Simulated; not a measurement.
# Cr2O4H2, a composed functional: a self-consistent calculation at fixed positions

Program: an electronic-structure code (development build), plane waves with its own PAW datasets. The cell is strained, with displaced atoms. It was generated, and needn't be a real material.

## Input

Lengths are in Å, energies in eV and positions fractional. Keys for the starting density, mixing and convergence are left out.

```yaml
crystal:
  lattice:
    - [4.885364, -0.001091, 0.003474]
    - [-0.000964, 4.313402, -0.007626]
    - [0.00214, -0.005314, 3.007905]
  atoms:
    - { symbol: Cr, position: [0.001193, 0.256204, 0.009919] }
    - { symbol: Cr, position: [0.49505, 0.737082, 0.508221] }
    - { symbol: O, position: [0.377772, 0.475446, 0.008786] }
    - { symbol: O, position: [0.872967, 0.510203, 0.488196] }
    - { symbol: O, position: [0.676535, 0.0179, 0.013098] }
    - { symbol: O, position: [0.165199, 0.990805, 0.491042] }
    - { symbol: H, position: [0.524971, 0.207217, 0.005667] }
    - { symbol: H, position: [0.027521, 0.794449, 0.496124] }
kpoints:
  mp_grid: { grid: [4, 4, 6], shift: [0.5, 0.5, 0.5] }
magnetization:
  spin_polarized: false
scf:
  occupations: { method: fermi_dirac }
  lower_state_search: "off"
hamiltonian:
  pseudopotentials: { kind: paw }
  xc:
    exchange: { pbe: { weight: 1.0, kappa: 0.902, mu: 0.1365 } }
    correlation: { pbe: { weight: 1.0, beta: 0.0687 } }
basis:
  ecutwfc: 420
```

## Result

- Free energy: -8973.6842 eV per cell, -1121.7105 eV per atom (its zero depends on the PAW datasets)
- Energy extrapolated to zero smearing: -8973.5285 eV per cell
- Valence electrons: 54
- k-points at the start of the run: 48
- Spin: not polarised

Electrons near each atom are the smooth valence density's integral over a sphere (radii in Å: Cr 1.40, O 0.95, H 0.66). The spheres may overlap, only waves up to 11 Å⁻¹ are summed, and the values aren't ionic charges.

| Atom | Electrons |
|---|---|
| Cr 1 | 14.14 |
| Cr 2 | 13.89 |
| O 3 | 5.71 |
| O 4 | 5.69 |
| O 5 | 5.80 |
| O 6 | 5.82 |
| H 7 | 0.86 |
| H 8 | 0.87 |

Long-wave Fourier components of the smooth valence density, as the integral over the cell of the density times exp(-iG·r), in electrons:

| h k l | d, Å | Re | Im |
|---|---|---|---|
| 1 0 0 | 4.885 | 0.22 | -0.15 |
| 0 1 0 | 4.313 | -0.98 | -0.78 |
| 1 -1 0 | 3.234 | 0.36 | 17.3 |
| 1 1 0 | 3.233 | 1.20 | -17.2 |
| 0 0 1 | 3.008 | -0.01 | -1.34 |
| 1 0 1 | 2.563 | 6.58 | 0.74 |
| 1 0 -1 | 2.560 | 6.23 | 2.67 |
| 0 1 -1 | 2.471 | 1.30 | -18.3 |
| 0 1 1 | 2.463 | -0.62 | -18.4 |
| 2 0 0 | 2.443 | 12.6 | 1.33 |
| 1 -1 1 | 2.207 | 0.83 | 10.5 |
| 1 1 -1 | 2.204 | 0.13 | 10.8 |
| 1 1 1 | 2.200 | 0.16 | 11.0 |
| 1 -1 -1 | 2.199 | 0.75 | 10.2 |

This state isn't known to be the ground state. Spin polarisation was switched off, and a magnetic state may lie much lower.
